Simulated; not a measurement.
# Sn8Be2, r2SCAN: a self-consistent calculation at fixed positions

Program: an electronic-structure code (development build), plane waves with its own PAW datasets. The cell is a known structure type with other elements put in, then strained and with its atoms displaced. It was generated, and needn't be a real material.

## Input

Lengths are in Å, energies in eV and positions fractional. Keys for the starting density, mixing and convergence are left out.

```yaml
crystal:
  lattice:
    - [-4.090928, 4.033315, 3.634404]
    - [3.960256, -4.002011, 3.453029]
    - [4.254287, 4.16537, -3.599352]
  atoms:
    - { symbol: Sn, position: [0.359692, 0.803009, 0.596011] }
    - { symbol: Sn, position: [0.784658, 0.72833, 0.470929] }
    - { symbol: Sn, position: [0.754858, 0.819303, 0.960284] }
    - { symbol: Sn, position: [0.757595, 0.304088, 0.017224] }
    - { symbol: Sn, position: [0.658633, 0.170831, 0.466235] }
    - { symbol: Sn, position: [0.257181, 0.669871, 0.940545] }
    - { symbol: Sn, position: [0.261069, 0.218197, 0.112924] }
    - { symbol: Sn, position: [0.187884, 0.254801, 0.565232] }
    - { symbol: Be, position: [0.108027, 0.872309, 0.2394] }
    - { symbol: Be, position: [0.87978, 0.094629, 0.794368] }
kpoints:
  mp_grid: { grid: [4, 4, 3], shift: [0.5, 0.0, 0.5] }
magnetization:
  spin_polarized: false
scf:
  occupations: { method: fermi_dirac }
  lower_state_search: "off"
hamiltonian:
  pseudopotentials: { kind: paw }
  xc: r2scan
basis:
  ecutwfc: 500
```

## Result

- Free energy: -48490.9673 eV per cell, -4849.0967 eV per atom (its zero depends on the PAW datasets)
- Energy extrapolated to zero smearing: -48490.8967 eV per cell
- Valence electrons: 116
- k-points at the start of the run: 24
- Spin: not polarised

Electrons near each atom are the smooth valence density's integral over a sphere (radii in Å: Sn 1.40, Be 1.31). The spheres may overlap, only waves up to 11 Å⁻¹ are summed, and the values aren't ionic charges.

| Atom | Electrons |
|---|---|
| Sn 1 | 12.24 |
| Sn 2 | 12.16 |
| Sn 3 | 12.36 |
| Sn 4 | 12.21 |
| Sn 5 | 12.17 |
| Sn 6 | 12.17 |
| Sn 7 | 12.25 |
| Sn 8 | 12.20 |
| Be 9 | 1.72 |
| Be 10 | 2.10 |

Long-wave Fourier components of the smooth valence density, as its integral over the cell times exp(-iG·r), in electrons:

| h k l | d, Å | Re | Im |
|---|---|---|---|
| 0 0 1 | 5.918 | -0.05 | 5.01 |
| 1 -1 0 | 5.685 | 0.32 | 8.11 |
| 1 0 -1 | 5.462 | -0.90 | 1.23 |
| 1 0 0 | 5.385 | -5.07 | 1.51 |
| 0 1 -1 | 5.333 | 5.92 | 0.86 |
| 0 1 0 | 5.268 | 7.06 | -0.76 |
| 1 -1 -1 | 4.103 | 10.2 | 8.92 |
| 1 -1 1 | 4.097 | -12.8 | -5.78 |
| 1 1 -1 | 3.542 | 6.35 | -1.76 |
| 1 0 -2 | 3.339 | 20.9 | 13.4 |
| 0 1 -2 | 3.308 | 17.8 | 4.28 |
| 1 0 1 | 3.287 | 9.91 | -0.96 |
| 2 -1 -1 | 3.266 | -8.32 | -5.90 |
| 0 1 1 | 3.261 | -18.3 | -0.19 |

This state isn't known to be the ground state.
